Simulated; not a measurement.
# I2Li2O4H8, PBE: a self-consistent calculation at fixed positions

Program: an electronic-structure code (development build), plane waves with its own PAW datasets. The cell is a slab in vacuum. It was generated, and needn't be a real material.

## Input

Lengths are in Å, energies in eV and positions fractional. Keys for the starting density, mixing and convergence are left out.

```yaml
crystal:
  lattice:
    - [11.272092, 0.0, 0.0]
    - [-0.63786, -5.387047, 0.0]
    - [0.0, 0.0, 20.62429573]
  atoms:
    - { symbol: I, position: [0.042684, 0.520453, 0.47784548] }
    - { symbol: I, position: [0.681249, 0.680427, 0.44800719] }
    - { symbol: Li, position: [0.308484, 0.830078, 0.47442654] }
    - { symbol: Li, position: [0.418749, 0.377962, 0.45091625] }
    - { symbol: O, position: [0.894046, 0.010239, 0.56738157] }
    - { symbol: O, position: [0.367053, 0.556742, 0.53147974] }
    - { symbol: O, position: [0.25617, 0.126987, 0.43261844] }
    - { symbol: O, position: [0.474982, 0.071106, 0.49322552] }
    - { symbol: H, position: [0.81555, 0.959709, 0.54249946] }
    - { symbol: H, position: [0.439617, 0.602358, 0.55819892] }
    - { symbol: H, position: [0.925959, 0.154222, 0.54388216] }
    - { symbol: H, position: [0.328634, 0.40136, 0.55476366] }
    - { symbol: H, position: [0.776152, 0.492613, 0.5581826] }
    - { symbol: H, position: [0.473622, 0.073351, 0.54313177] }
    - { symbol: H, position: [0.176486, 0.153641, 0.44430583] }
    - { symbol: H, position: [0.551397, 0.045569, 0.48003516] }
kpoints:
  mp_grid: { grid: [2, 4, 1], shift: [0.0, 0.5, 0.0] }
magnetization:
  spin_polarized: false
scf:
  occupations: { method: fermi_dirac }
hamiltonian:
  pseudopotentials: { kind: paw }
  xc: pbe
basis:
  ecutwfc: 420
```

## Result

- Free energy: -17832.3498 eV per cell, -1114.5219 eV per atom (its zero depends on the PAW datasets)
- Energy extrapolated to zero smearing: -17832.2549 eV per cell
- Valence electrons: 72
- k-points at the start of the run: 4
- Spin: not polarised

Electrons near each atom are the smooth valence density's integral over a sphere (radii in Å: I 1.40, Li 1.40, O 0.95, H 0.66). The spheres may overlap, only waves up to 11 Å⁻¹ are summed, and the values aren't ionic charges.

| Atom | Electrons |
|---|---|
| I 1 | 14.99 |
| I 2 | 15.00 |
| Li 3 | 2.86 |
| Li 4 | 2.82 |
| O 5 | 5.90 |
| O 6 | 5.93 |
| O 7 | 5.77 |
| O 8 | 5.99 |
| H 9 | 0.91 |
| H 10 | 0.98 |
| H 11 | 1.10 |
| H 12 | 0.91 |
| H 13 | 0.41 |
| H 14 | 0.90 |
| H 15 | 1.08 |
| H 16 | 1.15 |

Long-wave Fourier components of the smooth valence density, as its integral over the cell times exp(-iG·r), in electrons:

| h k l | d, Å | Re | Im |
|---|---|---|---|
| 0 0 1 | 20.624 | -68.4 | -6.92 |
| 1 0 0 | 11.194 | -0.67 | -0.61 |
| 0 0 2 | 10.312 | 58.4 | 12.7 |
| 1 0 1 | 9.838 | 0.25 | 3.14 |
| 1 0 -1 | 9.838 | 1.19 | -1.13 |
| 1 0 2 | 7.584 | -0.17 | -5.68 |
| 1 0 -2 | 7.584 | -1.51 | 1.56 |
| 0 0 3 | 6.875 | -44.2 | -16.7 |
| 1 0 3 | 5.858 | 0.54 | 7.51 |
| 1 0 -3 | 5.858 | 1.36 | -0.52 |
| 2 0 0 | 5.597 | 2.89 | 0.14 |
| 2 0 1 | 5.402 | -11.5 | 3.79 |
| 2 0 -1 | 5.402 | 4.18 | -3.83 |
| 0 1 0 | 5.387 | -10.3 | 8.59 |

This state isn't known to be the ground state.
